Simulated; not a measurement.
# K4Ge2As4, PBEsol: a self-consistent calculation at fixed positions

Program: an electronic-structure code (development build), plane waves with its own PAW datasets. The cell is a slab in vacuum. It was generated, and needn't be a real material.

## Input

Lengths are in Å, energies in eV and positions fractional. Keys for the starting density, mixing and convergence are left out.

```yaml
crystal:
  lattice:
    - [8.132001, 0.0, 0.0]
    - [-0.07265, -12.351317, 0.0]
    - [0.0, 0.0, 14.275748]
  atoms:
    - { symbol: K, position: [0.590526, 0.139906, 0.062986] }
    - { symbol: K, position: [0.09801, 0.26023, 0.140271] }
    - { symbol: K, position: [0.867637, 0.88956, 0.093397] }
    - { symbol: K, position: [0.799485, 0.524549, 0.122872] }
    - { symbol: Ge, position: [0.248793, 0.798007, 0.147001] }
    - { symbol: Ge, position: [0.427242, 0.597727, 0.04621] }
    - { symbol: As, position: [0.268688, 0.996405, 0.125348] }
    - { symbol: As, position: [0.433148, 0.422358, 0.097692] }
    - { symbol: As, position: [0.547182, 0.728785, 0.164565] }
    - { symbol: As, position: [0.114533, 0.683055, 0.039623] }
kpoints:
  mp_grid: { grid: [3, 2, 1], shift: [0.5, 0.5, 0.0] }
magnetization:
  spin_polarized: false
scf:
  occupations: { method: fermi_dirac }
  lower_state_search: "off"
hamiltonian:
  pseudopotentials: { kind: paw }
  xc: pbesol
basis:
  ecutwfc: 420
```

## Result

- Free energy: -33820.6173 eV per cell, -3382.0617 eV per atom (its zero depends on the PAW datasets)
- Energy extrapolated to zero smearing: -33820.4981 eV per cell
- Valence electrons: 124
- k-points at the start of the run: 3
- Spin: not polarised

Electrons near each atom are the smooth valence density's integral over a sphere (radii in Å: K 1.40, Ge 1.40, As 1.40). The spheres may overlap, only waves up to 11 Å⁻¹ are summed, and the values aren't ionic charges.

| Atom | Electrons |
|---|---|
| K 1 | 7.79 |
| K 2 | 7.79 |
| K 3 | 7.80 |
| K 4 | 7.82 |
| Ge 5 | 12.86 |
| Ge 6 | 12.84 |
| As 7 | 13.84 |
| As 8 | 13.95 |
| As 9 | 13.90 |
| As 10 | 13.92 |

Long-wave Fourier components of the smooth valence density, as its integral over the cell times exp(-iG·r), in electrons:

| h k l | d, Å | Re | Im |
|---|---|---|---|
| 0 0 1 | 14.276 | 92.5 | -70.9 |
| 0 1 0 | 12.351 | -10.3 | 34.3 |
| 0 1 1 | 9.341 | 8.17 | 24.7 |
| 0 1 -1 | 9.341 | -30.4 | 23.5 |
| 1 0 0 | 8.132 | -21.9 | -31.3 |
| 0 0 2 | 7.138 | 24.7 | -93.6 |
| 1 0 1 | 7.066 | -32.6 | -9.75 |
| 1 0 -1 | 7.066 | 2.16 | -37.5 |
| 1 -1 0 | 6.810 | 2.49 | -3.25 |
| 1 1 0 | 6.774 | 25.1 | -6.63 |
| 0 1 2 | 6.180 | 9.26 | 7.46 |
| 0 1 -2 | 6.180 | -33.9 | 1.20 |
| 0 2 0 | 6.176 | -7.11 | -7.72 |
| 1 -1 1 | 6.147 | -0.77 | -8.09 |

This state isn't known to be the ground state.
